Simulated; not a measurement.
# InSe4, r2SCAN: a self-consistent calculation at fixed positions

Program: an electronic-structure code (development build), plane waves with its own PAW datasets. The system is an isolated atom, molecule or cluster in a periodic box.

## Input

Lengths are in Å, energies in eV and positions fractional. Keys for the starting density, mixing and convergence are left out.

```yaml
crystal:
  lattice:
    - [14.651987, 0.0, 0.0]
    - [0.0, 14.493906, 0.0]
    - [0.0, 0.0, 14.590947]
  atoms:
    - { symbol: In, position: [0.530518923, 0.475698547, 0.506639035] }
    - { symbol: Se, position: [0.366695589, 0.45808598, 0.561048596] }
    - { symbol: Se, position: [0.633304411, 0.414556959, 0.631770376] }
    - { symbol: Se, position: [0.560225772, 0.629304969, 0.475275558] }
    - { symbol: Se, position: [0.54339693, 0.370695031, 0.368229624] }
kpoints:
  mp_grid: { grid: [1, 1, 1], shift: [0.0, 0.0, 0.0] }
magnetization:
  spin_polarized: false
scf:
  occupations: { method: gaussian, width: 0.0929 }
  lower_state_search: "off"
hamiltonian:
  pseudopotentials: { kind: paw }
  xc: r2scan
total_charge: -1
basis:
  ecutwfc: 500
```

## Result

- Free energy: -27522.8371 eV per cell, -5504.5674 eV per atom (its zero depends on the PAW datasets)
- Energy extrapolated to zero smearing: -27522.7417 eV per cell
- Valence electrons: 78
- k-points at the start of the run: 1
- Spin: not polarised

Electrons near each atom are the smooth valence density's integral over a sphere (radii in Å: In 1.40, Se 1.40). The spheres may overlap, only waves up to 11 Å⁻¹ are summed, and the values aren't ionic charges.

| Atom | Electrons |
|---|---|
| In 1 | 11.73 |
| Se 2 | 14.76 |
| Se 3 | 14.78 |
| Se 4 | 14.93 |
| Se 5 | 14.77 |

Long-wave Fourier components of the smooth valence density, as its integral over the cell times exp(-iG·r), in electrons:

| h k l | d, Å | Re | Im |
|---|---|---|---|
| 1 0 0 | 14.652 | -63.7 | 12.6 |
| 0 0 1 | 14.591 | -64.5 | 4.02 |
| 0 1 0 | 14.494 | -63.2 | -14.2 |
| 1 0 1 | 10.339 | 52.7 | -6.69 |
| 1 0 -1 | 10.339 | 53.4 | -9.16 |
| 1 1 0 | 10.304 | 53.2 | 2.34 |
| 1 -1 0 | 10.304 | 48.9 | -18.1 |
| 0 1 1 | 10.283 | 53.7 | 1.00 |
| 0 1 -1 | 10.283 | 51.9 | 13.9 |
| 1 1 1 | 8.417 | -40.6 | 2.90 |
| 1 1 -1 | 8.417 | -44.3 | -3.69 |
| 1 -1 1 | 8.417 | -44.3 | 9.21 |
| 1 -1 -1 | 8.417 | -42.6 | 9.12 |
| 2 0 0 | 7.326 | 31.2 | -22.4 |

This state isn't known to be the ground state.
